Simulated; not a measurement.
# Rh2Al4O8, a composed functional: a self-consistent calculation at fixed positions

Program: an electronic-structure code (development build), plane waves with its own PAW datasets. The cell is a known structure type with other elements put in, at an estimated volume. It was generated, and needn't be a real material.

## Input

Lengths are in Å, energies in eV and positions fractional. Keys for the starting density, mixing and convergence are left out.

```yaml
crystal:
  lattice:
    - [0.0, 4.06505325, 4.06505325]
    - [4.06505325, 0.0, 4.06505325]
    - [4.06505325, 4.06505325, 0.0]
  atoms:
    - { symbol: Rh, position: [0.125, 0.125, 0.125] }
    - { symbol: Rh, position: [0.875, 0.875, 0.875] }
    - { symbol: Al, position: [0.5, 0.5, 0.5] }
    - { symbol: Al, position: [0.0, 0.5, 0.5] }
    - { symbol: Al, position: [0.5, 0.5, 0.0] }
    - { symbol: Al, position: [0.5, 0.0, 0.5] }
    - { symbol: O, position: [0.2643, 0.2643, 0.2643] }
    - { symbol: O, position: [0.2929, 0.7357, 0.7357] }
    - { symbol: O, position: [0.2643, 0.2643, 0.7071] }
    - { symbol: O, position: [0.7357, 0.2929, 0.7357] }
    - { symbol: O, position: [0.7071, 0.2643, 0.2643] }
    - { symbol: O, position: [0.7357, 0.7357, 0.7357] }
    - { symbol: O, position: [0.2643, 0.7071, 0.2643] }
    - { symbol: O, position: [0.7357, 0.7357, 0.2929] }
kpoints:
  mp_grid: { grid: [4, 4, 4], shift: [0.0, 0.0, 0.0] }
magnetization:
  spin_polarized: false
scf:
  occupations: { method: fermi_dirac }
  lower_state_search: "off"
hamiltonian:
  pseudopotentials: { kind: paw }
  xc: { exchange: rpw86, correlation: pbe }
basis:
  ecutwfc: 420
```

## Result

- Free energy: -19678.6941 eV per cell, -1405.6210 eV per atom (its zero depends on the PAW datasets)
- Energy extrapolated to zero smearing: -19678.5843 eV per cell
- Valence electrons: 94
- k-points at the start of the run: 8
- Spin: not polarised

Electrons near each atom are the smooth valence density's integral over a sphere (radii in Å: Rh 1.40, Al 1.40, O 0.95). The spheres may overlap, only waves up to 11 Å⁻¹ are summed, and the values aren't ionic charges.

| Atom | Electrons |
|---|---|
| Rh 1 | 16.67 |
| Rh 2 | 16.67 |
| Al 3 | 3.73 |
| Al 4 | 3.73 |
| Al 5 | 3.73 |
| Al 6 | 3.73 |
| O 7 | 5.89 |
| O 8 | 5.89 |
| O 9 | 5.89 |
| O 10 | 5.89 |
| O 11 | 5.89 |
| O 12 | 5.89 |
| O 13 | 5.89 |
| O 14 | 5.89 |

Long-wave Fourier components of the smooth valence density, as its integral over the cell times exp(-iG·r), in electrons:

| h k l | d, Å | Re | Im |
|---|---|---|---|
| 0 0 1 | 4.694 | 10.8 | 0.00 |
| 0 1 0 | 4.694 | 10.8 | 0.00 |
| 1 0 0 | 4.694 | 10.8 | 0.00 |
| 1 1 1 | 4.694 | -10.8 | 0.00 |
| 0 1 -1 | 2.874 | 21.7 | 0.00 |
| 1 0 -1 | 2.874 | 21.7 | 0.00 |
| 1 1 2 | 2.874 | -21.7 | 0.00 |
| 1 2 1 | 2.874 | -21.7 | 0.00 |
| 1 -1 0 | 2.874 | 21.7 | 0.00 |
| 2 1 1 | 2.874 | -21.7 | 0.00 |
| 0 1 2 | 2.451 | -11.2 | 0.00 |
| 0 2 1 | 2.451 | -11.2 | 0.00 |
| 1 0 2 | 2.451 | -11.2 | 0.00 |
| 1 1 -1 | 2.451 | 11.2 | 0.00 |

This state isn't known to be the ground state.
